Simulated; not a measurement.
# Eu4H8, a composed functional: a self-consistent calculation at fixed positions

Program: an electronic-structure code (development build), plane waves with its own PAW datasets. The cell is a known structure type with other elements put in, at an estimated volume. It was generated, and needn't be a real material.

## Input

Lengths are in Å, energies in eV and positions fractional. Keys for the starting density, mixing and convergence are left out.

```yaml
crystal:
  lattice:
    - [6.448253, 0.0, 0.0]
    - [0.0, 3.909906, 0.0]
    - [0.0, 0.0, 7.403174]
  atoms:
    - { symbol: Eu, position: [0.2607, 0.25, 0.8895] }
    - { symbol: Eu, position: [0.2393, 0.75, 0.3895] }
    - { symbol: Eu, position: [0.7607, 0.25, 0.6105] }
    - { symbol: Eu, position: [0.7393, 0.75, 0.1105] }
    - { symbol: H, position: [0.63, 0.25, 0.92] }
    - { symbol: H, position: [0.87, 0.75, 0.42] }
    - { symbol: H, position: [0.13, 0.25, 0.58] }
    - { symbol: H, position: [0.37, 0.75, 0.08] }
    - { symbol: H, position: [0.05, 0.25, 0.17] }
    - { symbol: H, position: [0.45, 0.75, 0.67] }
    - { symbol: H, position: [0.55, 0.25, 0.33] }
    - { symbol: H, position: [0.95, 0.75, 0.83] }
kpoints:
  mp_grid: { grid: [3, 5, 3], shift: [0.0, 0.0, 0.5] }
magnetization:
  spin_polarized: false
scf:
  occupations: { method: fermi_dirac }
  lower_state_search: "off"
hamiltonian:
  pseudopotentials: { kind: paw }
  xc: { exchange: { pbe: 0.48, rpbe: 0.52 }, correlation: pbe }
basis:
  ecutwfc: 420
```

## Result

- Free energy: -35194.4464 eV per cell, -2932.8705 eV per atom (its zero depends on the PAW datasets)
- Energy extrapolated to zero smearing: -35192.8037 eV per cell
- Valence electrons: 76
- k-points at the start of the run: 12
- Spin: not polarised

Electrons near each atom are the smooth valence density's integral over a sphere (radii in Å: Eu 1.40, H 0.66). The spheres may overlap, only waves up to 11 Å⁻¹ are summed, and the values aren't ionic charges.

| Atom | Electrons |
|---|---|
| Eu 1 | 14.68 |
| Eu 2 | 14.68 |
| Eu 3 | 14.68 |
| Eu 4 | 14.68 |
| H 5 | 0.65 |
| H 6 | 0.65 |
| H 7 | 0.65 |
| H 8 | 0.65 |
| H 9 | 0.60 |
| H 10 | 0.60 |
| H 11 | 0.60 |
| H 12 | 0.60 |

Long-wave Fourier components of the smooth valence density, as its integral over the cell times exp(-iG·r), in electrons:

| h k l | d, Å | Re | Im |
|---|---|---|---|
| 1 0 1 | 4.862 | -3.29 | 0.00 |
| 1 0 -1 | 4.862 | -3.29 | 0.00 |
| 0 0 2 | 3.702 | 8.34 | 0.00 |
| 0 1 1 | 3.457 | 26.4 | 0.00 |
| 0 1 -1 | 3.457 | -26.4 | 0.00 |
| 2 0 0 | 3.224 | -38.2 | 0.00 |
| 1 0 2 | 3.210 | 37.2 | 0.00 |
| 1 0 -2 | 3.210 | -37.2 | 0.00 |
| 1 1 1 | 3.047 | -28.5 | 0.00 |
| 1 1 -1 | 3.047 | -28.5 | 0.00 |
| 1 -1 1 | 3.047 | 28.5 | 0.00 |
| 1 -1 -1 | 3.047 | 28.5 | 0.00 |
| 2 0 1 | 2.956 | -3.34 | 0.00 |
| 2 0 -1 | 2.956 | 3.34 | 0.00 |

This state isn't known to be the ground state.
